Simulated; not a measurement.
# Rh4Ce4Si3Ir, r2SCAN +U: a self-consistent calculation at fixed positions

Program: an electronic-structure code (development build), plane waves with its own PAW datasets. The cell is a crystal's, with a point defect. It was generated, and needn't be a real material.

## Input

Lengths are in Å, energies in eV and positions fractional. Keys for the starting density, mixing and convergence are left out.

```yaml
crystal:
  lattice:
    - [7.336784, 0.011223, -0.035088]
    - [0.006748, 4.301529, -0.0502]
    - [-0.033633, -0.080025, 6.834819]
  atoms:
    - { symbol: Rh, position: [0.615871, 0.239951, 0.425658] }
    - { symbol: Rh, position: [0.849672, 0.770088, 0.924263] }
    - { symbol: Rh, position: [0.134415, 0.283853, 0.044026] }
    - { symbol: Rh, position: [0.34349, 0.793302, 0.58187] }
    - { symbol: Ce, position: [0.003346, 0.283946, 0.678642] }
    - { symbol: Ce, position: [0.510635, 0.78559, 0.181131] }
    - { symbol: Ce, position: [0.478785, 0.228851, 0.818154] }
    - { symbol: Ce, position: [0.017908, 0.736874, 0.333693] }
    - { symbol: Si, position: [0.285196, 0.258495, 0.407438] }
    - { symbol: Si, position: [0.195778, 0.785116, 0.891627] }
    - { symbol: Ir, position: [0.817772, 0.20639, 0.110393] }
    - { symbol: Si, position: [0.726942, 0.767742, 0.612948] }
kpoints:
  mp_grid: { grid: [3, 4, 3], shift: [0.5, 0.5, 0.0] }
magnetization:
  spin_polarized: false
scf:
  occupations: { method: cold, width: 0.057 }
hamiltonian:
  pseudopotentials: { kind: paw }
  xc: r2scan
  hubbard:
    projectors: all-electron-ortho-atomic
    sites:
      - { species: Ce, l: f, u: 7.94, j: 0.89 }
      - { species: Rh, l: d, u: 4.25, j: 0.63 }
basis:
  ecutwfc: 500
```

## Result

- Free energy: -65872.7052 eV per cell, -5489.3921 eV per atom (its zero depends on the PAW datasets)
- Energy extrapolated to zero smearing: -65872.7048 eV per cell
- Valence electrons: 145
- k-points at the start of the run: 18
- Spin: not polarised

Electrons near each atom are the smooth valence density's integral over a sphere (radii in Å: Rh 1.40, Ce 1.40, Si 1.40, Ir 1.40). The spheres may overlap, only waves up to 11 Å⁻¹ are summed, and the values aren't ionic charges.

| Atom | Electrons |
|---|---|
| Rh 1 | 16.64 |
| Rh 2 | 16.89 |
| Rh 3 | 16.82 |
| Rh 4 | 16.73 |
| Ce 5 | 9.47 |
| Ce 6 | 9.36 |
| Ce 7 | 9.39 |
| Ce 8 | 9.40 |
| Si 9 | 3.73 |
| Si 10 | 3.81 |
| Ir 11 | 16.37 |
| Si 12 | 3.61 |

Eigenvalues of the Hubbard occupation matrices (for one spin):

- Rh 1 4d: 0.82 0.83 0.85 0.86 0.87
- Rh 2 4d: 0.80 0.83 0.85 0.87 0.88
- Rh 3 4d: 0.83 0.84 0.85 0.85 0.86
- Rh 4 4d: 0.83 0.84 0.84 0.85 0.87
- Ce 5 4f: 0.02 0.02 0.03 0.03 0.04 0.04 0.07
- Ce 6 4f: 0.01 0.02 0.02 0.03 0.04 0.04 0.11
- Ce 7 4f: 0.02 0.02 0.03 0.04 0.04 0.04 0.06
- Ce 8 4f: 0.02 0.02 0.02 0.03 0.04 0.06 0.09

Long-wave Fourier components of the smooth valence density, as its integral over the cell times exp(-iG·r), in electrons:

| h k l | d, Å | Re | Im |
|---|---|---|---|
| 1 0 0 | 7.337 | 5.56 | 7.41 |
| 0 0 1 | 6.833 | 9.47 | -3.55 |
| 1 0 -1 | 5.024 | 15.2 | 10.7 |
| 1 0 1 | 4.976 | 33.9 | 9.68 |
| 0 1 0 | 4.301 | 7.91 | -10.7 |
| 1 1 0 | 3.715 | 1.24 | 1.81 |
| 1 -1 0 | 3.705 | -12.9 | 5.98 |
| 0 1 -1 | 3.679 | 9.49 | -7.78 |
| 2 0 0 | 3.668 | 2.26 | 5.79 |
| 0 1 1 | 3.602 | -10.4 | -7.82 |
| 0 0 2 | 3.417 | 20.3 | -6.29 |
| 1 1 -1 | 3.299 | -21.9 | 7.16 |
| 1 -1 1 | 3.278 | 28.4 | 19.8 |
| 2 0 -1 | 3.245 | 8.17 | 6.17 |

This state isn't known to be the ground state.
